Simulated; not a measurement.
# Cs2O6ReF6MoNa, PBE: a self-consistent calculation at fixed positions

Program: an electronic-structure code (development build), plane waves with its own PAW datasets. The cell is a stack of two films. It was generated, and needn't be a real material.

## Input

Lengths are in Å, energies in eV and positions fractional. Keys for the starting density, mixing and convergence are left out.

```yaml
crystal:
  lattice:
    - [6.087844, -0.0149, 0.01539]
    - [3.056825, -5.306615, 0.001859]
    - [0.025936, 0.011357, 10.3657]
  atoms:
    - { symbol: Cs, position: [0.772505, 0.362676, 0.388881] }
    - { symbol: Cs, position: [0.085896, 0.715579, 0.126954] }
    - { symbol: O, position: [0.590464, 0.184053, 0.144958] }
    - { symbol: O, position: [0.740401, 0.883418, 0.375161] }
    - { symbol: O, position: [0.274775, 0.883057, 0.374381] }
    - { symbol: O, position: [0.124002, 0.198463, 0.131836] }
    - { symbol: O, position: [0.286995, 0.346719, 0.378102] }
    - { symbol: O, position: [0.582095, 0.727592, 0.14085] }
    - { symbol: Re, position: [0.418935, 0.057736, 0.261952] }
    - { symbol: F, position: [0.640552, 0.559621, 0.721834] }
    - { symbol: F, position: [0.773464, 0.280811, 0.907321] }
    - { symbol: F, position: [0.368779, 0.273906, 0.907914] }
    - { symbol: F, position: [0.212202, 0.573513, 0.714214] }
    - { symbol: F, position: [0.37453, 0.695025, 0.89895] }
    - { symbol: F, position: [0.649947, 0.14759, 0.711901] }
    - { symbol: Mo, position: [0.500953, 0.424986, 0.81025] }
    - { symbol: Na, position: [0.837826, 0.750854, 0.58269] }
kpoints:
  mp_grid: { grid: [4, 4, 2], shift: [0.5, 0.5, 0.0] }
magnetization:
  spin_polarized: false
scf:
  occupations: { method: fermi_dirac }
  lower_state_search: "off"
hamiltonian:
  pseudopotentials: { kind: paw }
  xc: pbe
basis:
  ecutwfc: 420
```

## Result

- Free energy: -36901.8163 eV per cell, -2170.6951 eV per atom (its zero depends on the PAW datasets)
- Energy extrapolated to zero smearing: -36901.5643 eV per cell
- Valence electrons: 134
- k-points at the start of the run: 16
- Spin: not polarised

Electrons near each atom are the smooth valence density's integral over a sphere (radii in Å: Cs 1.40, O 0.95, Re 1.40, F 0.96, Mo 1.40, Na 1.40). The spheres may overlap, only waves up to 11 Å⁻¹ are summed, and the values aren't ionic charges.

| Atom | Electrons |
|---|---|
| Cs 1 | 6.70 |
| Cs 2 | 6.71 |
| O 3 | 5.47 |
| O 4 | 5.50 |
| O 5 | 5.45 |
| O 6 | 5.41 |
| O 7 | 5.51 |
| O 8 | 5.37 |
| Re 9 | 13.69 |
| F 10 | 6.86 |
| F 11 | 6.77 |
| F 12 | 6.73 |
| F 13 | 6.78 |
| F 14 | 6.84 |
| F 15 | 6.80 |
| Mo 16 | 15.61 |
| Na 17 | 8.21 |

Long-wave Fourier components of the smooth valence density, as its integral over the cell times exp(-iG·r), in electrons:

| h k l | d, Å | Re | Im |
|---|---|---|---|
| 0 0 1 | 10.366 | 7.20 | -3.18 |
| 0 1 0 | 5.299 | -7.91 | -8.52 |
| 1 1 0 | 5.290 | 2.41 | 13.8 |
| 1 0 0 | 5.268 | -33.3 | 1.32 |
| 0 0 2 | 5.183 | -27.5 | 12.7 |
| 0 1 -1 | 4.723 | -5.46 | 20.1 |
| 1 1 1 | 4.718 | 0.60 | 26.0 |
| 0 1 1 | 4.714 | -6.24 | -43.3 |
| 1 0 1 | 4.707 | -21.6 | -16.0 |
| 1 1 -1 | 4.706 | 28.0 | -30.0 |
| 1 0 -1 | 4.686 | 0.85 | -3.29 |
| 0 1 -2 | 3.709 | -13.7 | 11.7 |
| 1 1 2 | 3.708 | 2.80 | 9.81 |
| 1 0 2 | 3.705 | 30.7 | -12.2 |

This state isn't known to be the ground state.
